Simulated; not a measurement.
# Hg, PBE: a self-consistent calculation at fixed positions

Program: an electronic-structure code (development build), plane waves with its own PAW datasets. The cell is a known structure type with other elements put in, then strained and with its atoms displaced. It was generated, and needn't be a real material.

## Input

Lengths are in Å, energies in eV and positions fractional. Keys for the starting density, mixing and convergence are left out.

```yaml
crystal:
  lattice:
    - [-0.020523, 2.444046, 2.382958]
    - [2.393265, 0.031828, 2.330607]
    - [2.446069, 2.444499, -0.020976]
  atoms:
    - { symbol: Hg, position: [0.203998, 0.978072, 0.981207] }
kpoints:
  mp_grid: { grid: [6, 7, 6], shift: [0.5, 0.5, 0.5] }
magnetization:
  spin_polarized: false
scf:
  occupations: { method: fermi_dirac }
  lower_state_search: "off"
hamiltonian:
  pseudopotentials: { kind: paw }
  xc: pbe
basis:
  ecutwfc: 420
```

## Result

- Free energy: -13813.4395 eV per cell, -13813.4395 eV per atom (its zero depends on the PAW datasets)
- Energy extrapolated to zero smearing: -13813.4350 eV per cell
- Valence electrons: 20
- k-points at the start of the run: 126
- Spin: not polarised

Electrons near each atom are the smooth valence density's integral over a sphere (radii in Å: Hg 1.40). The spheres may overlap, only waves up to 11 Å⁻¹ are summed, and the values aren't ionic charges.

| Atom | Electrons |
|---|---|
| Hg 1 | 18.48 |

Long-wave Fourier components of the smooth valence density, as its integral over the cell times exp(-iG·r), in electrons:

| h k l | d, Å | Re | Im |
|---|---|---|---|
| 1 0 0 | 2.809 | 3.37 | -11.3 |
| 0 0 1 | 2.809 | 11.7 | 1.39 |
| 1 1 1 | 2.776 | 6.06 | -9.99 |
| 0 1 0 | 2.728 | 11.4 | 1.58 |
| 0 1 1 | 2.429 | 9.83 | 2.57 |
| 1 0 1 | 2.428 | 4.02 | -9.32 |
| 1 1 0 | 2.366 | 4.07 | -8.95 |
| 1 1 2 | 1.729 | 3.69 | -4.73 |
| 1 0 -1 | 1.722 | 1.01 | -5.86 |
| 2 1 1 | 1.706 | -3.92 | -4.32 |
| 1 -1 0 | 1.706 | 0.88 | -5.76 |
| 0 1 -1 | 1.683 | 5.67 | 0.11 |
| 1 2 1 | 1.669 | 3.52 | -4.33 |
| 0 1 2 | 1.477 | 3.85 | 1.51 |

This state isn't known to be the ground state.
